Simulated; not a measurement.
# Ga2P4Na2K4, r2SCAN: a self-consistent calculation at fixed positions

Program: an electronic-structure code (development build), plane waves with its own PAW datasets. The cell is a crystal's, with a point defect. It was generated, and needn't be a real material. It carries a charge of +1 e.

## Input

Lengths are in Å, energies in eV and positions fractional. Keys for the starting density, mixing and convergence are left out.

```yaml
crystal:
  lattice:
    - [0.011056, -0.029474, 6.454305]
    - [6.658603, 0.010989, 0.011422]
    - [3.335813, 7.334799, -3.254802]
  atoms:
    - { symbol: Ga, position: [0.753019, 0.46428, 0.010054] }
    - { symbol: Ga, position: [0.265684, 0.507893, 0.035886] }
    - { symbol: P, position: [0.2774, 0.001823, 0.985927] }
    - { symbol: Na, position: [0.774521, 0.981635, 0.00481] }
    - { symbol: P, position: [0.584762, 0.611255, 0.200596] }
    - { symbol: P, position: [0.429983, 0.363878, 0.831201] }
    - { symbol: Na, position: [0.91261, 0.787833, 0.800691] }
    - { symbol: P, position: [0.094761, 0.207187, 0.204891] }
    - { symbol: K, position: [0.834552, 0.420544, 0.663748] }
    - { symbol: K, position: [0.196326, 0.592713, 0.343332] }
    - { symbol: K, position: [0.664837, 0.090926, 0.317184] }
    - { symbol: K, position: [0.320929, 0.907785, 0.657749] }
kpoints:
  mp_grid: { grid: [3, 3, 3], shift: [0.5, 0.0, 0.0] }
magnetization:
  spin_polarized: false
scf:
  occupations: { method: cold, width: 0.0287 }
  lower_state_search: "off"
hamiltonian:
  pseudopotentials: { kind: paw }
  xc: r2scan
total_charge: 1
basis:
  ecutwfc: 500
```

## Result

- Free energy: -19771.4109 eV per cell, -1647.6176 eV per atom (its zero depends on the PAW datasets)
- Energy extrapolated to zero smearing: -19771.4109 eV per cell
- Valence electrons: 99
- k-points at the start of the run: 14
- Spin: not polarised

Electrons near each atom are the smooth valence density's integral over a sphere (radii in Å: Ga 1.40, P 1.39, Na 1.40, K 1.40). The spheres may overlap, only waves up to 11 Å⁻¹ are summed, and the values aren't ionic charges.

| Atom | Electrons |
|---|---|
| Ga 1 | 12.12 |
| Ga 2 | 12.04 |
| P 3 | 4.09 |
| Na 4 | 8.28 |
| P 5 | 4.34 |
| P 6 | 4.30 |
| Na 7 | 8.46 |
| P 8 | 4.37 |
| K 9 | 7.83 |
| K 10 | 7.85 |
| K 11 | 7.86 |
| K 12 | 7.83 |

Long-wave Fourier components of the smooth valence density, as the integral over the cell of the density times exp(-iG·r), in electrons:

| h k l | d, Å | Re | Im |
|---|---|---|---|
| 0 0 1 | 7.314 | 27.9 | -0.39 |
| 0 1 1 | 6.068 | -17.9 | 2.46 |
| 0 1 0 | 6.053 | -14.1 | 3.01 |
| 1 0 -1 | 5.925 | 3.90 | 1.17 |
| 1 0 0 | 5.885 | 2.08 | 5.37 |
| 1 1 0 | 4.642 | 4.67 | 8.25 |
| 1 -1 -1 | 4.626 | -7.51 | 0.44 |
| 0 1 2 | 3.940 | -12.6 | 1.37 |
| 0 1 -1 | 3.928 | -3.60 | -4.05 |
| 1 1 -1 | 3.927 | -7.12 | 10.0 |
| 1 -1 -2 | 3.926 | 1.62 | 2.66 |
| 1 1 1 | 3.912 | 10.7 | 4.23 |
| 1 0 -2 | 3.908 | -0.17 | 0.60 |
| 1 -1 0 | 3.894 | -8.58 | 0.59 |

This state isn't known to be the ground state.
